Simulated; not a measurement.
# NbBr5, a composed functional: a self-consistent calculation at fixed positions

Program: an electronic-structure code (development build), plane waves with its own PAW datasets. The system is an isolated atom, molecule or cluster in a periodic box.

## Input

Lengths are in Å, energies in eV and positions fractional. Keys for the starting density, mixing and convergence are left out.

```yaml
crystal:
  lattice:
    - [12.486613, 0.0, 0.0]
    - [0.0, 12.486613, 0.0]
    - [0.0, 0.0, 12.486613]
  atoms:
    - { symbol: Nb, position: [0.5, 0.5, 0.5] }
    - { symbol: Br, position: [0.711053927, 0.5, 0.5] }
    - { symbol: Br, position: [0.394473037, 0.682778062, 0.5] }
    - { symbol: Br, position: [0.394473037, 0.317221938, 0.5] }
    - { symbol: Br, position: [0.5, 0.5, 0.711053927] }
    - { symbol: Br, position: [0.5, 0.5, 0.288946073] }
kpoints:
  mp_grid: { grid: [1, 1, 1], shift: [0, 0, 0] }
magnetization:
  spin_polarized: false
scf:
  occupations: { method: gaussian, width: 0.0107 }
hamiltonian:
  pseudopotentials: { kind: paw }
  xc:
    exchange: pbe
    correlation: pbe
    exx: { coeff: 0.475, omega: 0.152 }
total_charge: -1
basis:
  ecutwfc: 420
```

## Result

- Free energy: -18497.8568 eV per cell, -3082.9761 eV per atom (its zero depends on the PAW datasets)
- Valence electrons: 49
- k-points at the start of the run: 1
- Spin: not polarised

Electrons near each atom are the smooth valence density's integral over a sphere (radii in Å: Nb 1.40, Br 1.40). The spheres may overlap, only waves up to 11 Å⁻¹ are summed, and the values aren't ionic charges.

| Atom | Electrons |
|---|---|
| Nb 1 | 10.79 |
| Br 2 | 6.08 |
| Br 3 | 6.08 |
| Br 4 | 6.08 |
| Br 5 | 6.09 |
| Br 6 | 6.09 |

Long-wave Fourier components of the smooth valence density, as its integral over the cell times exp(-iG·r), in electrons:

| h k l | d, Å | Re | Im |
|---|---|---|---|
| 0 0 1 | 12.487 | -35.9 | 0.00 |
| 0 1 0 | 12.487 | -38.4 | 0.00 |
| 1 0 0 | 12.487 | -38.3 | -1.75 |
| 0 1 1 | 8.829 | 26.5 | 0.00 |
| 0 1 -1 | 8.829 | 26.5 | 0.00 |
| 1 0 1 | 8.829 | 26.4 | 1.66 |
| 1 0 -1 | 8.829 | 26.4 | 1.66 |
| 1 1 0 | 8.829 | 30.3 | -3.03 |
| 1 -1 0 | 8.829 | 30.3 | -3.03 |
| 1 1 1 | 7.209 | -19.4 | 2.86 |
| 1 1 -1 | 7.209 | -19.4 | 2.86 |
| 1 -1 1 | 7.209 | -19.4 | 2.86 |
| 1 -1 -1 | 7.209 | -19.4 | 2.86 |
| 0 0 2 | 6.243 | 17.4 | 0.00 |

This state isn't known to be the ground state.
